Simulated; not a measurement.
# Ga8Cl16H8, PBE: a self-consistent calculation at fixed positions

Program: an electronic-structure code (development build), plane waves with its own PAW datasets. The cell is a slab in vacuum. It was generated, and needn't be a real material.

## Input

Lengths are in Å, energies in eV and positions fractional. Keys for the starting density, mixing and convergence are left out.

```yaml
crystal:
  lattice:
    - [6.883155, 0.0, 0.0]
    - [2.771642, -5.671218, 0.0]
    - [0.0, 0.0, 35.21095179]
  atoms:
    - { symbol: Ga, position: [0.730844, 0.380192, 0.41434061] }
    - { symbol: Ga, position: [0.673021, 0.489464, 0.69357717] }
    - { symbol: Ga, position: [0.69451, 0.970643, 0.30380086] }
    - { symbol: Ga, position: [0.754151, 0.028753, 0.59779089] }
    - { symbol: Ga, position: [0.246706, 0.732583, 0.45264394] }
    - { symbol: Ga, position: [0.215944, 0.807108, 0.73942] }
    - { symbol: Ga, position: [0.277504, 0.066556, 0.27052682] }
    - { symbol: Ga, position: [0.276683, 0.173362, 0.54966403] }
    - { symbol: Cl, position: [0.782361, 0.03265, 0.40424566] }
    - { symbol: Cl, position: [0.727209, 0.101829, 0.68831637] }
    - { symbol: Cl, position: [0.783666, 0.279377, 0.31043651] }
    - { symbol: Cl, position: [0.78085, 0.347264, 0.59738465] }
    - { symbol: Cl, position: [0.191403, 0.11679, 0.45479403] }
    - { symbol: Cl, position: [0.184391, 0.198402, 0.73878668] }
    - { symbol: Cl, position: [0.240281, 0.758904, 0.26354258] }
    - { symbol: Cl, position: [0.206918, 0.835564, 0.54727002] }
    - { symbol: Cl, position: [0.611958, 0.53054, 0.46833409] }
    - { symbol: Cl, position: [0.623909, 0.610685, 0.75859784] }
    - { symbol: Cl, position: [0.619188, 0.936188, 0.24140217] }
    - { symbol: Cl, position: [0.60138, 0.041288, 0.53116121] }
    - { symbol: Cl, position: [0.365226, 0.588527, 0.39177355] }
    - { symbol: Cl, position: [0.293582, 0.695135, 0.67569081] }
    - { symbol: Cl, position: [0.356394, 0.111632, 0.33733391] }
    - { symbol: Cl, position: [0.353368, 0.208814, 0.61188444] }
    - { symbol: H, position: [0.864479, 0.467381, 0.39669108] }
    - { symbol: H, position: [0.841572, 0.567626, 0.68111925] }
    - { symbol: H, position: [0.831662, 0.764899, 0.32830602] }
    - { symbol: H, position: [0.855654, 0.813701, 0.60915071] }
    - { symbol: H, position: [0.116444, 0.632519, 0.46861527] }
    - { symbol: H, position: [0.093891, 0.719426, 0.75715203] }
    - { symbol: H, position: [0.108161, 0.333744, 0.24893723] }
    - { symbol: H, position: [0.100562, 0.394385, 0.5359377] }
kpoints:
  mp_grid: { grid: [3, 3, 1], shift: [0.5, 0.5, 0.0] }
magnetization:
  spin_polarized: false
scf:
  occupations: { method: fermi_dirac }
  lower_state_search: "off"
hamiltonian:
  pseudopotentials: { kind: paw }
  xc: pbe
efield:
  axis: 3
  dipole_correction: true
basis:
  ecutwfc: 420
```

## Result

- Free energy: -47682.8148 eV per cell, -1490.0880 eV per atom (its zero depends on the PAW datasets)
- Energy extrapolated to zero smearing: -47682.8148 eV per cell
- Valence electrons: 224
- k-points at the start of the run: 5
- Spin: not polarised

Electrons near each atom are the smooth valence density's integral over a sphere (radii in Å: Ga 1.40, Cl 1.28, H 0.66). The spheres may overlap, only waves up to 11 Å⁻¹ are summed, and the values aren't ionic charges.

| Atom | Electrons |
|---|---|
| Ga 1 | 12.72 |
| Ga 2 | 12.06 |
| Ga 3 | 12.21 |
| Ga 4 | 12.40 |
| Ga 5 | 12.28 |
| Ga 6 | 12.13 |
| Ga 7 | 12.20 |
| Ga 8 | 12.44 |
| Cl 9 | 6.29 |
| Cl 10 | 6.18 |
| Cl 11 | 6.18 |
| Cl 12 | 6.27 |
| Cl 13 | 6.19 |
| Cl 14 | 6.15 |
| Cl 15 | 6.28 |
| Cl 16 | 6.18 |
| Cl 17 | 6.34 |
| Cl 18 | 6.16 |
| Cl 19 | 6.22 |
| Cl 20 | 6.29 |
| Cl 21 | 6.24 |
| Cl 22 | 6.19 |
| Cl 23 | 6.17 |
| Cl 24 | 6.23 |
| H 25 | 0.75 |
| H 26 | 0.67 |
| H 27 | 0.68 |
| H 28 | 0.84 |
| H 29 | 0.73 |
| H 30 | 0.78 |
| H 31 | 0.58 |
| H 32 | 0.70 |

Long-wave Fourier components of the smooth valence density, as its integral over the cell times exp(-iG·r), in electrons:

| h k l | d, Å | Re | Im |
|---|---|---|---|
| 0 0 1 | 35.211 | -124 | 1.56 |
| 0 0 2 | 17.605 | -27.1 | 0.80 |
| 0 0 3 | 11.737 | 35.0 | -2.15 |
| 0 0 4 | 8.803 | 32.2 | 0.71 |
| 0 0 5 | 7.042 | -17.3 | -2.92 |
| 1 0 0 | 6.184 | -28.0 | -4.13 |
| 1 0 1 | 6.091 | 15.0 | 5.27 |
| 1 0 -1 | 6.091 | 13.5 | -5.11 |
| 0 0 6 | 5.869 | -51.9 | 7.86 |
| 1 0 2 | 5.835 | 7.19 | -4.95 |
| 1 0 -2 | 5.835 | 5.33 | -3.53 |
| 0 1 0 | 5.671 | 33.0 | -8.43 |
| 0 1 1 | 5.599 | -19.3 | -7.32 |
| 0 1 -1 | 5.599 | -9.19 | 36.6 |

This state isn't known to be the ground state.
